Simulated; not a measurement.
# Ir2Sn2, BLYP: a self-consistent calculation at fixed positions

Program: an electronic-structure code (development build), plane waves with its own PAW datasets. The cell is a known structure type with other elements put in, at an estimated volume. It was generated, and needn't be a real material.

## Input

Lengths are in Å, energies in eV and positions fractional. Keys for the starting density, mixing and convergence are left out.

```yaml
crystal:
  lattice:
    - [2.20330209, 3.81623126, 0.0]
    - [-2.20330209, 3.81623126, 0.0]
    - [0.0, 0.0, 5.64025074]
  atoms:
    - { symbol: Ir, position: [0.0, 0.0, 0.0] }
    - { symbol: Ir, position: [0.0, 0.0, 0.5] }
    - { symbol: Sn, position: [0.33333, 0.33334, 0.25] }
    - { symbol: Sn, position: [0.66666, 0.66667, 0.75] }
kpoints:
  mp_grid: { grid: [5, 5, 3], shift: [0.0, 0.0, 0.0] }
magnetization:
  spin_polarized: false
scf:
  occupations: { method: cold, width: 0.204 }
  lower_state_search: "off"
hamiltonian:
  pseudopotentials: { kind: paw }
  xc: blyp
basis:
  ecutwfc: 420
```

## Result

- Free energy: -36002.9127 eV per cell, -9000.7282 eV per atom (its zero depends on the PAW datasets)
- Energy extrapolated to zero smearing: -36002.9095 eV per cell
- Valence electrons: 62
- k-points at the start of the run: 10
- Spin: not polarised

Electrons near each atom are the smooth valence density's integral over a sphere (radii in Å: Ir 1.40, Sn 1.40). The spheres may overlap, only waves up to 11 Å⁻¹ are summed, and the values aren't ionic charges.

| Atom | Electrons |
|---|---|
| Ir 1 | 15.81 |
| Ir 2 | 15.81 |
| Sn 3 | 12.18 |
| Sn 4 | 12.18 |

Long-wave Fourier components of the smooth valence density, as its integral over the cell times exp(-iG·r), in electrons:

| h k l | d, Å | Re | Im |
|---|---|---|---|
| 0 1 0 | 3.816 | 14.5 | 0.00 |
| 1 0 0 | 3.816 | 14.5 | 0.00 |
| 1 1 0 | 3.816 | 14.5 | 0.00 |
| 0 1 1 | 3.161 | -14.7 | 0.00 |
| 0 1 -1 | 3.161 | 14.7 | 0.00 |
| 1 0 1 | 3.161 | -14.7 | 0.00 |
| 1 0 -1 | 3.161 | 14.7 | 0.00 |
| 1 1 1 | 3.161 | 14.7 | 0.00 |
| 1 1 -1 | 3.161 | -14.7 | 0.00 |
| 0 0 2 | 2.820 | 3.26 | 0.00 |
| 0 1 2 | 2.268 | 20.2 | 0.00 |
| 0 1 -2 | 2.268 | 20.2 | 0.00 |
| 1 0 2 | 2.268 | 20.2 | 0.00 |
| 1 0 -2 | 2.268 | 20.2 | 0.00 |

This state isn't known to be the ground state.
